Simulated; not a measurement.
# O4C4H2Li2, a composed functional: a self-consistent calculation at fixed positions

Program: an electronic-structure code (development build), plane waves with its own PAW datasets. The cell is a slab in vacuum. It was generated, and needn't be a real material.

## Input

Lengths are in Å, energies in eV and positions fractional. Keys for the starting density, mixing and convergence are left out.

```yaml
crystal:
  lattice:
    - [4.96045, 0.0, 0.0]
    - [-1.008508, -8.045406, 0.0]
    - [0.0, 0.0, 14.481196]
  atoms:
    - { symbol: O, position: [0.945033, 0.40891, 0.170437] }
    - { symbol: O, position: [0.28871, 0.812592, 0.130324] }
    - { symbol: O, position: [0.34911, 0.426951, 0.090183] }
    - { symbol: O, position: [0.884231, 0.799367, 0.194481] }
    - { symbol: C, position: [0.186043, 0.378588, 0.158383] }
    - { symbol: C, position: [0.016469, 0.854175, 0.132175] }
    - { symbol: C, position: [0.106956, 0.070431, 0.00439] }
    - { symbol: C, position: [0.941208, 0.985357, 0.069314] }
    - { symbol: H, position: [0.500446, 0.208549, 0.207735] }
    - { symbol: H, position: [0.733739, 0.995455, 0.070144] }
    - { symbol: Li, position: [0.697377, 0.413629, 0.04929] }
    - { symbol: Li, position: [0.347739, 0.646524, 0.014326] }
kpoints:
  mp_grid: { grid: [4, 3, 1], shift: [0.0, 0.0, 0.0] }
magnetization:
  spin_polarized: false
scf:
  occupations: { method: fermi_dirac, width: 0.1013 }
  lower_state_search: "off"
hamiltonian:
  pseudopotentials: { kind: paw }
  xc: { exchange: r2scan, correlation: pbe }
basis:
  ecutwfc: 500
```

## Result

- Free energy: -3712.4737 eV per cell, -309.3728 eV per atom (its zero depends on the PAW datasets)
- Energy extrapolated to zero smearing: -3712.4723 eV per cell
- Valence electrons: 48
- k-points at the start of the run: 7
- Spin: not polarised

Electrons near each atom are the smooth valence density's integral over a sphere (radii in Å: O 0.95, C 1.06, H 0.66, Li 1.40). The spheres may overlap, only waves up to 11 Å⁻¹ are summed, and the values aren't ionic charges.

| Atom | Electrons |
|---|---|
| O 1 | 5.89 |
| O 2 | 5.72 |
| O 3 | 5.95 |
| O 4 | 6.05 |
| C 5 | 4.90 |
| C 6 | 5.49 |
| C 7 | 3.66 |
| C 8 | 4.66 |
| H 9 | 0.43 |
| H 10 | 0.90 |
| Li 11 | 2.83 |
| Li 12 | 2.48 |

Long-wave Fourier components of the smooth valence density, as its integral over the cell times exp(-iG·r), in electrons:

| h k l | d, Å | Re | Im |
|---|---|---|---|
| 0 0 1 | 14.481 | 32.6 | -29.1 |
| 0 1 0 | 8.045 | -1.74 | 4.14 |
| 0 0 2 | 7.241 | 2.70 | -32.5 |
| 0 1 1 | 7.033 | 3.87 | 4.63 |
| 0 1 -1 | 7.033 | -4.54 | -1.39 |
| 0 1 2 | 5.382 | 6.37 | 0.56 |
| 0 1 -2 | 5.382 | -1.39 | -6.48 |
| 1 0 0 | 4.922 | 11.4 | -7.52 |
| 0 0 3 | 4.827 | -13.4 | -14.1 |
| 1 0 1 | 4.660 | 3.23 | -15.9 |
| 1 0 -1 | 4.660 | 8.25 | 1.41 |
| 1 -1 0 | 4.452 | 6.16 | 0.50 |
| 1 -1 1 | 4.256 | 4.76 | 0.41 |
| 1 -1 -1 | 4.256 | 6.33 | 2.83 |

This state isn't known to be the ground state.
